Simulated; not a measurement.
# Y2Mn2O6, revPBE: a self-consistent calculation at fixed positions

Program: an electronic-structure code (development build), plane waves with its own PAW datasets. The cell is a slab in vacuum. It was generated, and needn't be a real material.

## Input

Lengths are in Å, energies in eV and positions fractional. Keys for the starting density, mixing and convergence are left out.

```yaml
crystal:
  lattice:
    - [11.974083, 0.0, 0.0]
    - [-0.57518, -3.570117, 0.0]
    - [0.0, 0.0, 19.78952436]
  atoms:
    - { symbol: "Y", position: [0.030478, 0.785854, 0.4985621] }
    - { symbol: "Y", position: [0.56926, 0.611749, 0.57047982] }
    - { symbol: Mn, position: [0.319694, 0.972578, 0.55791996] }
    - { symbol: Mn, position: [0.74472, 0.675632, 0.42952018] }
    - { symbol: O, position: [0.263074, 0.909238, 0.45482804] }
    - { symbol: O, position: [0.800068, 0.699257, 0.53042903] }
    - { symbol: O, position: [0.079817, 0.299233, 0.43463702] }
    - { symbol: O, position: [0.617487, 0.57975, 0.46314762] }
    - { symbol: O, position: [0.464679, 0.022502, 0.53327645] }
    - { symbol: O, position: [0.976825, 0.310467, 0.56368266] }
kpoints:
  mp_grid: { grid: [2, 5, 1], shift: [0.5, 0.5, 0.0] }
magnetization:
  spin_polarized: false
scf:
  occupations: { method: fermi_dirac }
  lower_state_search: "off"
hamiltonian:
  pseudopotentials: { kind: paw }
  xc: revpbe
efield:
  axis: 3
  dipole_correction: true
basis:
  ecutwfc: 420
```

## Result

- Free energy: -18913.1389 eV per cell, -1891.3139 eV per atom (its zero depends on the PAW datasets)
- Energy extrapolated to zero smearing: -18912.7486 eV per cell
- Valence electrons: 88
- k-points at the start of the run: 5
- Spin: not polarised

Electrons near each atom are the smooth valence density's integral over a sphere (radii in Å: Y 1.40, Mn 1.40, O 0.95). The spheres may overlap, only waves up to 11 Å⁻¹ are summed, and the values aren't ionic charges.

| Atom | Electrons |
|---|---|
| Y 1 | 8.87 |
| Y 2 | 8.84 |
| Mn 3 | 14.39 |
| Mn 4 | 14.83 |
| O 5 | 5.24 |
| O 6 | 5.35 |
| O 7 | 5.45 |
| O 8 | 5.67 |
| O 9 | 5.64 |
| O 10 | 5.46 |

Long-wave Fourier components of the smooth valence density, as its integral over the cell times exp(-iG·r), in electrons:

| h k l | d, Å | Re | Im |
|---|---|---|---|
| 0 0 1 | 19.790 | -82.0 | 2.59 |
| 1 0 0 | 11.822 | -3.35 | 3.89 |
| 1 0 1 | 10.149 | 8.51 | -8.45 |
| 1 0 -1 | 10.149 | -3.01 | 1.99 |
| 0 0 2 | 9.895 | 65.4 | -4.58 |
| 1 0 2 | 7.588 | -11.4 | 10.6 |
| 1 0 -2 | 7.588 | 9.02 | -7.58 |
| 0 0 3 | 6.596 | -42.4 | 5.73 |
| 2 0 0 | 5.911 | -4.12 | -2.22 |
| 1 0 3 | 5.760 | 11.6 | -10.1 |
| 1 0 -3 | 5.760 | -13.2 | 11.5 |
| 2 0 1 | 5.664 | -2.77 | 9.25 |
| 2 0 -1 | 5.664 | 9.70 | -5.51 |
| 2 0 2 | 5.074 | 10.1 | -13.9 |

This state isn't known to be the ground state.
